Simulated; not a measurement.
# Cl10N2Ge2Be2, r2SCAN: a self-consistent calculation at fixed positions

Program: an electronic-structure code (development build), plane waves with its own PAW datasets. The cell is a known structure type with other elements put in, then strained and with its atoms displaced. It was generated, and needn't be a real material.

## Input

Lengths are in Å, energies in eV and positions fractional. Keys for the starting density, mixing and convergence are left out.

```yaml
crystal:
  lattice:
    - [7.044183, 0.0014, 0.010456]
    - [3.068717, 7.769055, 0.024339]
    - [1.955396, 3.214833, 7.547479]
  atoms:
    - { symbol: Cl, position: [0.431956, 0.818964, 0.373782] }
    - { symbol: Cl, position: [0.570617, 0.178238, 0.631483] }
    - { symbol: Cl, position: [0.745839, 0.0382, 0.19943] }
    - { symbol: Cl, position: [0.262343, 0.976286, 0.782534] }
    - { symbol: Cl, position: [0.305931, 0.515172, 0.181997] }
    - { symbol: Cl, position: [0.69472, 0.487222, 0.817307] }
    - { symbol: "N", position: [0.864176, 0.629928, 0.397715] }
    - { symbol: "N", position: [0.134543, 0.369538, 0.603084] }
    - { symbol: Cl, position: [0.989166, 0.24212, 0.337015] }
    - { symbol: Cl, position: [0.007883, 0.770791, 0.646783] }
    - { symbol: Cl, position: [0.7156, 0.762987, 0.059973] }
    - { symbol: Cl, position: [0.268752, 0.235049, 0.941655] }
    - { symbol: Ge, position: [0.711398, 0.793698, 0.268415] }
    - { symbol: Ge, position: [0.286715, 0.208825, 0.7189] }
    - { symbol: Be, position: [0.084975, 0.428679, 0.379084] }
    - { symbol: Be, position: [0.909935, 0.568731, 0.619074] }
kpoints:
  mp_grid: { grid: [3, 3, 3], shift: [0.5, 0.5, 0.5] }
magnetization:
  spin_polarized: false
scf:
  occupations: { method: fermi_dirac }
  lower_state_search: "off"
hamiltonian:
  pseudopotentials: { kind: paw }
  xc: r2scan
basis:
  ecutwfc: 500
```

## Result

- Free energy: -20397.8841 eV per cell, -1274.8678 eV per atom (its zero depends on the PAW datasets)
- Energy extrapolated to zero smearing: -20397.6109 eV per cell
- Valence electrons: 112
- k-points at the start of the run: 14
- Spin: not polarised

Electrons near each atom are the smooth valence density's integral over a sphere (radii in Å: Cl 1.28, N 1.02, Ge 1.40, Be 1.31). The spheres may overlap, only waves up to 11 Å⁻¹ are summed, and the values aren't ionic charges.

| Atom | Electrons |
|---|---|
| Cl 1 | 6.43 |
| Cl 2 | 6.45 |
| Cl 3 | 6.41 |
| Cl 4 | 6.58 |
| Cl 5 | 6.10 |
| Cl 6 | 6.12 |
| N 7 | 5.16 |
| N 8 | 5.31 |
| Cl 9 | 6.08 |
| Cl 10 | 6.06 |
| Cl 11 | 6.54 |
| Cl 12 | 6.44 |
| Ge 13 | 15.81 |
| Ge 14 | 16.20 |
| Be 15 | 2.45 |
| Be 16 | 2.50 |

Long-wave Fourier components of the smooth valence density, as its integral over the cell times exp(-iG·r), in electrons:

| h k l | d, Å | Re | Im |
|---|---|---|---|
| 0 0 1 | 7.536 | -9.32 | -0.23 |
| 0 1 0 | 7.139 | 4.79 | -0.56 |
| 0 1 1 | 6.656 | 29.0 | 0.60 |
| 1 0 0 | 6.527 | -2.98 | 0.15 |
| 1 1 1 | 5.814 | 6.84 | -0.64 |
| 1 1 0 | 5.766 | -39.4 | -0.90 |
| 1 0 1 | 5.155 | 20.2 | 1.02 |
| 1 0 -1 | 4.739 | -35.1 | 1.52 |
| 0 1 -1 | 4.390 | -24.8 | -0.30 |
| 1 -1 0 | 4.222 | 21.6 | 0.79 |
| 0 1 2 | 4.058 | -13.7 | -0.74 |
| 1 2 1 | 4.056 | -37.8 | -1.33 |
| 1 -1 -1 | 4.000 | -25.9 | 1.03 |
| 1 1 2 | 3.944 | 35.2 | 1.68 |

This state isn't known to be the ground state.
